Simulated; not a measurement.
# B2I6, a composed functional: a self-consistent calculation at fixed positions

Program: an electronic-structure code (development build), plane waves with its own PAW datasets. The cell is a slab in vacuum. It was generated, and needn't be a real material.

## Input

Lengths are in Å, energies in eV and positions fractional. Keys for the starting density, mixing and convergence are left out.

```yaml
crystal:
  lattice:
    - [11.905816, 0.0, 0.0]
    - [0.06547, 7.140661, 0.0]
    - [0.0, 0.0, 19.87299688]
  atoms:
    - { symbol: B, position: [0.415516, 0.284436, 0.49748488] }
    - { symbol: B, position: [0.083664, 0.747877, 0.50318232] }
    - { symbol: I, position: [0.567917, 0.249791, 0.54304711] }
    - { symbol: I, position: [0.242838, 0.743368, 0.4432931] }
    - { symbol: I, position: [0.910683, 0.252789, 0.57228394] }
    - { symbol: I, position: [0.917107, 0.756039, 0.4489637] }
    - { symbol: I, position: [0.275685, 0.243305, 0.55743418] }
    - { symbol: I, position: [0.580908, 0.75989, 0.42771606] }
kpoints:
  mp_grid: { grid: [2, 3, 1], shift: [0.0, 0.5, 0.0] }
magnetization:
  spin_polarized: false
scf:
  occupations: { method: fermi_dirac, width: 0.1067 }
  lower_state_search: "off"
hamiltonian:
  pseudopotentials: { kind: paw }
  xc: { exchange: { rpw86: 0.79, pbe: 0.21 }, correlation: vwn5 }
efield:
  axis: 3
  dipole_correction: true
  amplitude: 0.213
basis:
  ecutwfc: 420
```

## Result

- Free energy: -46016.0827 eV per cell, -5752.0103 eV per atom (its zero depends on the PAW datasets)
- Energy extrapolated to zero smearing: -46015.8160 eV per cell
- Valence electrons: 108
- k-points at the start of the run: 4
- Spin: not polarised

Electrons near each atom are the smooth valence density's integral over a sphere (radii in Å: B 1.15, I 1.40). The spheres may overlap, only waves up to 11 Å⁻¹ are summed, and the values aren't ionic charges.

| Atom | Electrons |
|---|---|
| B 1 | 2.66 |
| B 2 | 2.29 |
| I 3 | 15.11 |
| I 4 | 15.03 |
| I 5 | 14.95 |
| I 6 | 15.00 |
| I 7 | 15.12 |
| I 8 | 14.98 |

Long-wave Fourier components of the smooth valence density, as its integral over the cell times exp(-iG·r), in electrons:

| h k l | d, Å | Re | Im |
|---|---|---|---|
| 0 0 1 | 19.873 | -99.3 | -0.85 |
| 1 0 0 | 11.905 | -2.98 | -3.46 |
| 1 0 1 | 10.213 | 3.37 | 6.66 |
| 1 0 -1 | 10.213 | 2.54 | 0.78 |
| 0 0 2 | 9.937 | 76.0 | 1.38 |
| 1 0 2 | 7.629 | -3.61 | -8.31 |
| 1 0 -2 | 7.629 | -2.15 | -0.27 |
| 0 1 0 | 7.141 | 0.69 | 0.16 |
| 0 1 1 | 6.720 | 31.8 | -0.19 |
| 0 1 -1 | 6.720 | -33.0 | 0.34 |
| 0 0 3 | 6.624 | -44.2 | -1.41 |
| 1 1 0 | 6.149 | -0.62 | 8.39 |
| 1 -1 0 | 6.099 | 0.05 | -6.65 |
| 2 0 0 | 5.953 | 5.14 | 5.67 |

This state isn't known to be the ground state.
